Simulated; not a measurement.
# RhLiO2, a composed functional: a self-consistent calculation at fixed positions

Program: an electronic-structure code (development build), plane waves with its own PAW datasets. The cell matches entry 1008161 of the Crystallography Open Database, at 1.028 times its volume per atom.

## Input

Lengths are in Å, energies in eV and positions fractional. Keys for the starting density, mixing and convergence are left out.

```yaml
crystal:
  lattice:
    - [3.048367, 0.0, 0.0]
    - [-1.524183, 2.639966, 0.0]
    - [-1.524183, 0.879989, 4.811443]
  atoms:
    - { symbol: Rh, position: [0.0, 0.0, 0.0] }
    - { symbol: Li, position: [0.5, 0.5, 0.5] }
    - { symbol: O, position: [0.25, 0.75, 0.75] }
    - { symbol: O, position: [0.75, 0.25, 0.25] }
kpoints:
  mp_grid: { grid: [5, 5, 2], shift: [0, 0, 0] }
magnetization:
  spin_polarized: false
scf:
  occupations: { method: fermi_dirac }
hamiltonian:
  pseudopotentials: { kind: paw }
  xc:
    exchange: pbe
    correlation: pbe
    exx: { coeff: 0.148, omega: 0.125 }
basis:
  ecutwfc: 420
```

## Result

The hybrid ran on the mesh above. Its free energy and density were then corrected to a 7×7×4 mesh, by adding the change that a PBE run showed between the two meshes.

- Free energy: -7743.2833 eV per cell, -1935.8208 eV per atom (its zero depends on the PAW datasets)
- Valence electrons: 32
- k-points at the start of the run: 18
- Spin: not polarised

Electrons near each atom are the smooth valence density's integral over a sphere (radii in Å: Rh 1.40, Li 1.40, O 0.95). The spheres may overlap, only waves up to 11 Å⁻¹ are summed, and the values aren't ionic charges.

| Atom | Electrons |
|---|---|
| Rh 1 | 16.32 |
| Li 2 | 3.22 |
| O 3 | 5.64 |
| O 4 | 5.64 |

Long-wave Fourier components of the smooth valence density, as its integral over the cell times exp(-iG·r), in electrons:

| h k l | d, Å | Re | Im |
|---|---|---|---|
| 0 0 1 | 4.811 | 11.5 | 0.00 |
| 0 1 0 | 2.597 | 7.59 | 0.00 |
| 1 0 0 | 2.597 | 7.59 | 0.00 |
| 1 -1 -1 | 2.597 | 7.59 | 0.00 |
| 0 1 1 | 2.479 | 2.86 | 0.00 |
| 1 0 -1 | 2.479 | 2.86 | 0.00 |
| 1 -1 0 | 2.479 | 2.86 | 0.00 |
| 0 0 2 | 2.406 | 2.82 | 0.00 |
| 0 1 -1 | 2.131 | 15.3 | 0.00 |
| 1 -1 -2 | 2.131 | 15.3 | 0.00 |
| 1 0 1 | 2.131 | 15.3 | 0.00 |
| 0 1 2 | 1.948 | 5.03 | 0.00 |
| 1 0 -2 | 1.948 | 5.03 | 0.00 |
| 1 -1 1 | 1.948 | 5.03 | 0.00 |

This state isn't known to be the ground state.
